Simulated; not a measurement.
# Li4Cl4, BLYP: a self-consistent calculation at fixed positions

Program: an electronic-structure code (development build), plane waves with its own PAW datasets. The cell is strained, with displaced atoms. It was generated, and needn't be a real material.

## Input

Lengths are in Å, energies in eV and positions fractional. Keys for the starting density, mixing and convergence are left out.

```yaml
crystal:
  lattice:
    - [-2.594435, -0.00903, 2.58721]
    - [2.582167, -5.178965, 2.593003]
    - [2.622187, 5.200924, 2.596902]
  atoms:
    - { symbol: Li, position: [0.925689, 0.973759, 0.005201] }
    - { symbol: Li, position: [0.030974, 0.495906, 0.507353] }
    - { symbol: Li, position: [0.452889, 0.007965, 0.460565] }
    - { symbol: Li, position: [0.488361, 0.542593, 0.033924] }
    - { symbol: Cl, position: [0.983064, 0.261511, 0.782907] }
    - { symbol: Cl, position: [0.994491, 0.754875, 0.250779] }
    - { symbol: Cl, position: [0.492382, 0.294693, 0.263983] }
    - { symbol: Cl, position: [0.566976, 0.73311, 0.751716] }
kpoints:
  mp_grid: { grid: [5, 3, 3], shift: [0.5, 0.0, 0.5] }
magnetization:
  spin_polarized: false
scf:
  occupations: { method: gaussian, width: 0.0298 }
  lower_state_search: "off"
hamiltonian:
  pseudopotentials: { kind: paw }
  xc: blyp
basis:
  ecutwfc: 420
```

## Result

- Free energy: -5173.0205 eV per cell, -646.6276 eV per atom (its zero depends on the PAW datasets)
- Energy extrapolated to zero smearing: -5173.0205 eV per cell
- Valence electrons: 40
- k-points at the start of the run: 23
- Spin: not polarised

Electrons near each atom are the smooth valence density's integral over a sphere (radii in Å: Li 1.40, Cl 1.28). The spheres may overlap, only waves up to 11 Å⁻¹ are summed, and the values aren't ionic charges.

| Atom | Electrons |
|---|---|
| Li 1 | 2.73 |
| Li 2 | 2.71 |
| Li 3 | 2.55 |
| Li 4 | 2.77 |
| Cl 5 | 6.24 |
| Cl 6 | 6.30 |
| Cl 7 | 6.28 |
| Cl 8 | 6.29 |

Long-wave Fourier components of the smooth valence density, as its integral over the cell times exp(-iG·r), in electrons:

| h k l | d, Å | Re | Im |
|---|---|---|---|
| 0 0 1 | 6.015 | 0.79 | -1.07 |
| 0 1 0 | 5.981 | -2.53 | 0.99 |
| 0 1 -1 | 5.190 | -0.03 | 0.40 |
| 0 1 1 | 3.675 | 0.40 | 0.59 |
| 1 0 0 | 3.664 | 0.22 | 2.07 |
| 0 1 -2 | 3.138 | -0.81 | -1.27 |
| 1 0 -1 | 3.136 | 2.91 | 0.65 |
| 1 1 0 | 3.125 | -0.50 | 0.71 |
| 1 -1 0 | 3.124 | 2.71 | 0.59 |
| 0 2 -1 | 3.123 | -3.12 | 0.83 |
| 1 0 1 | 3.122 | -1.38 | 2.80 |
| 0 0 2 | 3.008 | -7.08 | 2.05 |
| 1 1 -1 | 3.000 | -7.10 | 1.69 |
| 0 2 0 | 2.991 | -6.64 | 1.49 |

This state isn't known to be the ground state.
